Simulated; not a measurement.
# K4Fe2, PBE +U with spin-orbit coupling: a self-consistent calculation at fixed positions

Program: an electronic-structure code (development build), plane waves with its own PAW datasets. The cell is a known structure type with other elements put in, at an estimated volume. It was generated, and needn't be a real material.

## Input

Lengths are in Å, energies in eV and positions fractional. Keys for the starting density, mixing and convergence are left out.

```yaml
crystal:
  lattice:
    - [3.2547, 5.631617, 0.0]
    - [3.2547, -5.631617, 0.0]
    - [0.0, 0.0, -6.864457]
  atoms:
    - { symbol: K, position: [0.6667, 0.3333, 0.75] }
    - { symbol: K, position: [0.3333, 0.6667, 0.25] }
    - { symbol: Fe, position: [0.3333, 0.6667, 0.75], spin: 4, spin_axis: [0.08204, 0.9945, 0.06506] }
    - { symbol: Fe, position: [0.6667, 0.3333, 0.25], spin: 4, spin_axis: [0.08204, 0.9945, 0.06506] }
    - { symbol: K, position: [0.0, 0.0, 0.0] }
    - { symbol: K, position: [0.0, 0.0, 0.5] }
kpoints:
  mp_grid: { grid: [3, 3, 3], shift: [0.0, 0.0, 0.0] }
magnetization:
  noncollinear: true
  spin_orbit: true
scf:
  occupations: { method: gaussian, width: 0.0145 }
hamiltonian:
  pseudopotentials: { kind: paw_fr }
  xc: pbe
  hubbard:
    projectors: all-electron-ortho-atomic
    sites: [{ species: Fe, l: d, u: 3.69, j: 0.45 }]
basis:
  ecutwfc: 420
```

## Result

- Free energy: -15106.0456 eV per cell, -2517.6743 eV per atom (its zero depends on the PAW datasets)
- Energy extrapolated to zero smearing: -15106.0456 eV per cell
- Valence electrons: 68
- k-points at the start of the run: 14
- Spin: spinor wavefunctions
- Total spin moment of the cell: about (0.8, 6.3, 0.1) μB

Electrons near each atom are the smooth valence density's integral over a sphere (radii in Å: K 1.40, Fe 1.40). The spheres may overlap, only waves up to 11 Å⁻¹ are summed, and the values aren't ionic charges. The spin moments are the program's own, under a smooth weight round each atom that overlaps its neighbours', so an atom can show some of a neighbour's spin and they needn't add up to the total.

| Atom | Electrons | Spin moment (x, y, z), μB |
|---|---|---|
| K 1 | 7.83 | 0.00, 0.01, 0.00 |
| K 2 | 7.83 | 0.00, 0.01, 0.00 |
| Fe 3 | 14.96 | 0.33, 2.67, 0.03 |
| Fe 4 | 14.96 | 0.33, 2.67, 0.03 |
| K 5 | 7.82 | 0.00, 0.00, 0.00 |
| K 6 | 7.82 | 0.00, 0.00, 0.00 |

Eigenvalues of the Hubbard occupation matrices (spin and orbital together):

- Fe 3 3d: 0.00 0.00 0.00 0.95 0.95 0.98 0.98 0.99 0.99 0.99
- Fe 4 3d: 0.00 0.00 0.00 0.95 0.95 0.98 0.98 0.99 0.99 0.99

Long-wave Fourier components of the smooth valence density, as its integral over the cell times exp(-iG·r), in electrons:

| h k l | d, Å | Re | Im |
|---|---|---|---|
| 0 1 0 | 5.636 | -7.26 | 0.00 |
| 1 0 0 | 5.636 | -7.26 | 0.00 |
| 1 -1 0 | 5.632 | -7.28 | 0.00 |
| 0 1 1 | 4.356 | -12.1 | 0.00 |
| 0 1 -1 | 4.356 | 12.1 | 0.00 |
| 1 0 1 | 4.356 | 12.1 | 0.00 |
| 1 0 -1 | 4.356 | -12.1 | 0.00 |
| 1 -1 1 | 4.354 | -12.1 | 0.00 |
| 1 -1 -1 | 4.354 | 12.1 | 0.00 |
| 0 0 2 | 3.432 | -24.4 | 0.00 |
| 1 1 0 | 3.255 | 45.3 | 0.00 |
| 2 -1 0 | 3.252 | 45.3 | 0.00 |
| 1 -2 0 | 3.252 | 45.3 | 0.00 |
| 0 1 2 | 2.931 | 26.0 | 0.00 |

This state isn't known to be the ground state.
